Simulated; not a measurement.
# C2PtRb2, a composed functional: a self-consistent calculation at fixed positions

Program: an electronic-structure code (development build), plane waves with its own PAW datasets. The cell matches entry 1526414 of the Crystallography Open Database, at 0.996 times its volume per atom.

## Input

Lengths are in Å, energies in eV and positions fractional. Keys for the starting density, mixing and convergence are left out.

```yaml
crystal:
  lattice:
    - [5.361226, 0.0, 0.0]
    - [-2.680613, 4.642961, 0.0]
    - [0.0, 0.0, 5.21713]
  atoms:
    - { symbol: C, position: [0.0, 0.0, 0.3794] }
    - { symbol: C, position: [0.0, 0.0, 0.6206] }
    - { symbol: Pt, position: [0.0, 0.0, 0.0] }
    - { symbol: Rb, position: [0.3333, 0.6667, 0.2758] }
    - { symbol: Rb, position: [0.6667, 0.3333, 0.7242] }
kpoints:
  mp_grid: { grid: [4, 4, 4], shift: [0.0, 0.0, 0.5] }
magnetization:
  spin_polarized: false
scf:
  occupations: { method: fermi_dirac }
  lower_state_search: "off"
hamiltonian:
  pseudopotentials: { kind: paw }
  xc: { exchange: r2scan, correlation: pbesol }
basis:
  ecutwfc: 500
```

## Result

- Free energy: -19625.5463 eV per cell, -3925.1093 eV per atom (its zero depends on the PAW datasets)
- Energy extrapolated to zero smearing: -19625.5463 eV per cell
- Valence electrons: 44
- k-points at the start of the run: 20
- Spin: not polarised

Electrons near each atom are the smooth valence density's integral over a sphere (radii in Å: C 1.06, Pt 1.40, Rb 1.40). The spheres may overlap, only waves up to 11 Å⁻¹ are summed, and the values aren't ionic charges.

| Atom | Electrons |
|---|---|
| C 1 | 4.37 |
| C 2 | 4.37 |
| Pt 3 | 17.32 |
| Rb 4 | 7.49 |
| Rb 5 | 7.49 |

Long-wave Fourier components of the smooth valence density, as its integral over the cell times exp(-iG·r), in electrons:

| h k l | d, Å | Re | Im |
|---|---|---|---|
| 0 0 1 | 5.217 | 8.14 | 0.00 |
| 0 1 0 | 4.643 | 15.0 | 0.00 |
| 1 0 0 | 4.643 | 15.0 | 0.00 |
| 1 -1 0 | 4.643 | 15.0 | 0.00 |
| 0 1 1 | 3.468 | 17.6 | 0.00 |
| 0 1 -1 | 3.468 | 0.69 | 0.00 |
| 1 0 1 | 3.468 | 0.69 | 0.00 |
| 1 0 -1 | 3.468 | 17.6 | 0.00 |
| 1 -1 1 | 3.468 | 17.6 | 0.00 |
| 1 -1 -1 | 3.468 | 0.69 | 0.00 |
| 1 1 0 | 2.681 | 20.7 | 0.00 |
| 1 -2 0 | 2.681 | 20.7 | 0.00 |
| 2 -1 0 | 2.681 | 20.7 | 0.00 |
| 0 0 2 | 2.609 | 3.33 | 0.00 |

This state isn't known to be the ground state.
